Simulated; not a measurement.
# EuZn2As2, BLYP: a self-consistent calculation at fixed positions

Program: an electronic-structure code (development build), plane waves with its own PAW datasets. The cell is a known structure type with other elements put in, at an estimated volume. It was generated, and needn't be a real material.

## Input

Lengths are in Å, energies in eV and positions fractional. Keys for the starting density, mixing and convergence are left out.

```yaml
crystal:
  lattice:
    - [0.0, 4.015203, 0.0]
    - [4.015203, 0.0, 0.0]
    - [2.007602, 2.007602, -6.231521]
  atoms:
    - { symbol: Eu, position: [0.0, 0.0, 0.0] }
    - { symbol: Zn, position: [0.25, 0.75, 0.5] }
    - { symbol: Zn, position: [0.75, 0.25, 0.5] }
    - { symbol: As, position: [0.3625, 0.3625, 0.275] }
    - { symbol: As, position: [0.6375, 0.6375, 0.725] }
kpoints:
  mp_grid: { grid: [5, 5, 3], shift: [0.5, 0.5, 0.0] }
magnetization:
  spin_polarized: false
scf:
  occupations: { method: fermi_dirac }
  lower_state_search: "off"
hamiltonian:
  pseudopotentials: { kind: paw }
  xc: blyp
basis:
  ecutwfc: 420
```

## Result

- Free energy: -25173.3513 eV per cell, -5034.6703 eV per atom (its zero depends on the PAW datasets)
- Energy extrapolated to zero smearing: -25173.0783 eV per cell
- Valence electrons: 71
- k-points at the start of the run: 24
- Spin: not polarised

Electrons near each atom are the smooth valence density's integral over a sphere (radii in Å: Eu 1.40, Zn 1.40, As 1.40). The spheres may overlap, only waves up to 11 Å⁻¹ are summed, and the values aren't ionic charges.

| Atom | Electrons |
|---|---|
| Eu 1 | 14.77 |
| Zn 2 | 11.51 |
| Zn 3 | 11.51 |
| As 4 | 14.34 |
| As 5 | 14.34 |

Long-wave Fourier components of the smooth valence density, as the integral over the cell of the density times exp(-iG·r), in electrons:

| h k l | d, Å | Re | Im |
|---|---|---|---|
| 0 0 1 | 6.231 | -11.5 | 0.00 |
| 0 1 0 | 3.822 | -3.58 | 0.00 |
| 1 0 0 | 3.822 | -3.58 | 0.00 |
| 0 1 1 | 3.822 | -3.57 | 0.00 |
| 1 0 1 | 3.822 | -3.57 | 0.00 |
| 0 0 2 | 3.116 | 7.50 | 0.00 |
| 0 1 2 | 2.887 | 26.2 | 0.00 |
| 0 1 -1 | 2.887 | 26.2 | 0.00 |
| 1 0 2 | 2.887 | 26.2 | 0.00 |
| 1 0 -1 | 2.887 | 26.2 | 0.00 |
| 1 1 1 | 2.839 | 12.3 | 0.00 |
| 1 -1 0 | 2.839 | 12.3 | 0.00 |
| 1 1 0 | 2.584 | 21.0 | 0.00 |
| 1 1 2 | 2.584 | 21.0 | 0.00 |

A later search on this cell and these settings reached a state 13 meV per atom lower, so the state above isn't the ground state. Spin polarisation was switched off, and a magnetic state may lie much lower.
